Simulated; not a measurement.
# Mo9, PBE: a self-consistent calculation at fixed positions

Program: an electronic-structure code (development build), plane waves with its own PAW datasets. The cell is a slab in vacuum. It was generated, and needn't be a real material.

## Input

Lengths are in Å, energies in eV and positions fractional. Keys for the starting density, mixing and convergence are left out.

```yaml
crystal:
  lattice:
    - [2.703235, 0.0, 0.0]
    - [1.359833, -2.3407, 0.0]
    - [0.0, 0.0, 28.661236]
  atoms:
    - { symbol: Mo, position: [0.218933, 0.133273, 0.039058] }
    - { symbol: Mo, position: [0.518281, 0.531564, 0.112489] }
    - { symbol: Mo, position: [0.851385, 0.819056, 0.196177] }
    - { symbol: Mo, position: [0.185649, 0.129117, 0.271021] }
    - { symbol: Mo, position: [0.553036, 0.425018, 0.349901] }
    - { symbol: Mo, position: [0.822041, 0.895727, 0.428165] }
    - { symbol: Mo, position: [0.229049, 0.167802, 0.506491] }
    - { symbol: Mo, position: [0.480888, 0.521501, 0.585263] }
    - { symbol: Mo, position: [0.851308, 0.803509, 0.65675] }
kpoints:
  mp_grid: { grid: [8, 8, 1], shift: [0.0, 0.5, 0.0] }
magnetization:
  spin_polarized: false
scf:
  occupations: { method: fermi_dirac }
  lower_state_search: "off"
hamiltonian:
  pseudopotentials: { kind: paw }
  xc: pbe
basis:
  ecutwfc: 420
```

## Result

- Free energy: -44596.6694 eV per cell, -4955.1855 eV per atom (its zero depends on the PAW datasets)
- Energy extrapolated to zero smearing: -44596.4942 eV per cell
- Valence electrons: 126
- k-points at the start of the run: 32
- Spin: not polarised

Electrons near each atom are the smooth valence density's integral over a sphere (radii in Å: Mo 1.40). The spheres may overlap, only waves up to 11 Å⁻¹ are summed, and the values aren't ionic charges.

| Atom | Electrons |
|---|---|
| Mo 1 | 13.06 |
| Mo 2 | 13.21 |
| Mo 3 | 13.17 |
| Mo 4 | 13.26 |
| Mo 5 | 13.18 |
| Mo 6 | 13.20 |
| Mo 7 | 13.18 |
| Mo 8 | 13.36 |
| Mo 9 | 13.13 |

Long-wave Fourier components of the smooth valence density, as its integral over the cell times exp(-iG·r), in electrons:

| h k l | d, Å | Re | Im |
|---|---|---|---|
| 0 0 1 | 28.661 | -27.4 | -37.3 |
| 0 0 2 | 14.331 | 9.37 | -26.8 |
| 0 0 3 | 9.554 | 6.77 | -0.64 |
| 0 0 4 | 7.165 | -7.63 | -7.19 |
| 0 0 5 | 5.732 | 1.50 | -15.6 |
| 0 0 6 | 4.777 | 1.96 | -2.75 |
| 0 0 7 | 4.095 | -7.41 | -1.47 |
| 0 0 8 | 3.583 | -0.61 | -6.34 |
| 0 0 9 | 3.185 | 4.60 | -2.94 |
| 0 0 10 | 2.866 | 0.29 | -2.30 |
| 0 0 11 | 2.606 | -4.10 | -8.59 |
| 0 0 12 | 2.388 | 7.98 | -25.8 |
| 1 1 0 | 2.345 | -0.44 | 0.99 |
| 0 1 0 | 2.341 | 2.96 | 0.01 |

This state isn't known to be the ground state.
